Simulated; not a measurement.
# MnF3K, ωPBEh: a self-consistent calculation at fixed positions

Program: an electronic-structure code (development build), plane waves with its own PAW datasets. The cell is a known structure type with other elements put in, at an estimated volume. It was generated, and needn't be a real material.

## Input

Lengths are in Å, energies in eV and positions fractional. Keys for the starting density, mixing and convergence are left out.

```yaml
crystal:
  lattice:
    - [4.191299, 0.0, 0.0]
    - [0.0, 4.191299, 0.0]
    - [0.0, 0.0, 4.191299]
  atoms:
    - { symbol: Mn, position: [0.5, 0.5, 0.5], spin: 4.5 }
    - { symbol: F, position: [0.5, 0.5, 0.0] }
    - { symbol: F, position: [0.0, 0.5, 0.5] }
    - { symbol: F, position: [0.5, 0.0, 0.5] }
    - { symbol: K, position: [0.0, 0.0, 0.0] }
kpoints:
  mp_grid: { grid: [3, 3, 3], shift: [0, 0, 0] }
magnetization:
  spin_polarized: true
scf:
  occupations: { method: methfessel_paxton, width: 0.0135 }
hamiltonian:
  pseudopotentials: { kind: paw }
  xc: wpbeh
basis:
  ecutwfc: 420
```

## Result

The hybrid ran on the mesh above. Its free energy and density were then corrected to a 4×4×4 mesh, by adding the change that a PBE run showed between the two meshes.

- Free energy: -7869.7985 eV per cell, -1573.9597 eV per atom (its zero depends on the PAW datasets)
- Valence electrons: 45
- k-points at the start of the run: 4
- Spin: collinear
- Total spin moment of the cell: about 5.0 μB

Electrons near each atom are the smooth valence density's integral over a sphere (radii in Å: Mn 1.40, F 0.96, K 1.40). The spheres may overlap, only waves up to 11 Å⁻¹ are summed, and the values aren't ionic charges. The spin moments are the program's own, from other spheres that don't overlap.

| Atom | Electrons | Spin moment, μB |
|---|---|---|
| Mn 1 | 14.19 | 4.25 |
| F 2 | 6.76 | 0.07 |
| F 3 | 6.76 | 0.07 |
| F 4 | 6.76 | 0.07 |
| K 5 | 7.80 | 0.00 |

Long-wave Fourier components of the smooth valence density, as its integral over the cell times exp(-iG·r), in electrons:

| h k l | d, Å | Re | Im |
|---|---|---|---|
| 0 0 1 | 4.191 | -11.9 | 0.00 |
| 0 1 0 | 4.191 | -11.9 | 0.00 |
| 1 0 0 | 4.191 | -11.9 | 0.00 |
| 0 1 1 | 2.964 | 9.72 | 0.00 |
| 0 1 -1 | 2.964 | 9.72 | 0.00 |
| 1 0 1 | 2.964 | 9.72 | 0.00 |
| 1 0 -1 | 2.964 | 9.72 | 0.00 |
| 1 1 0 | 2.964 | 9.72 | 0.00 |
| 1 -1 0 | 2.964 | 9.72 | 0.00 |
| 1 1 1 | 2.420 | 9.43 | 0.00 |
| 1 1 -1 | 2.420 | 9.43 | 0.00 |
| 1 -1 1 | 2.420 | 9.43 | 0.00 |
| 1 -1 -1 | 2.420 | 9.43 | 0.00 |
| 0 0 2 | 2.096 | 23.9 | 0.00 |

This state isn't known to be the ground state.
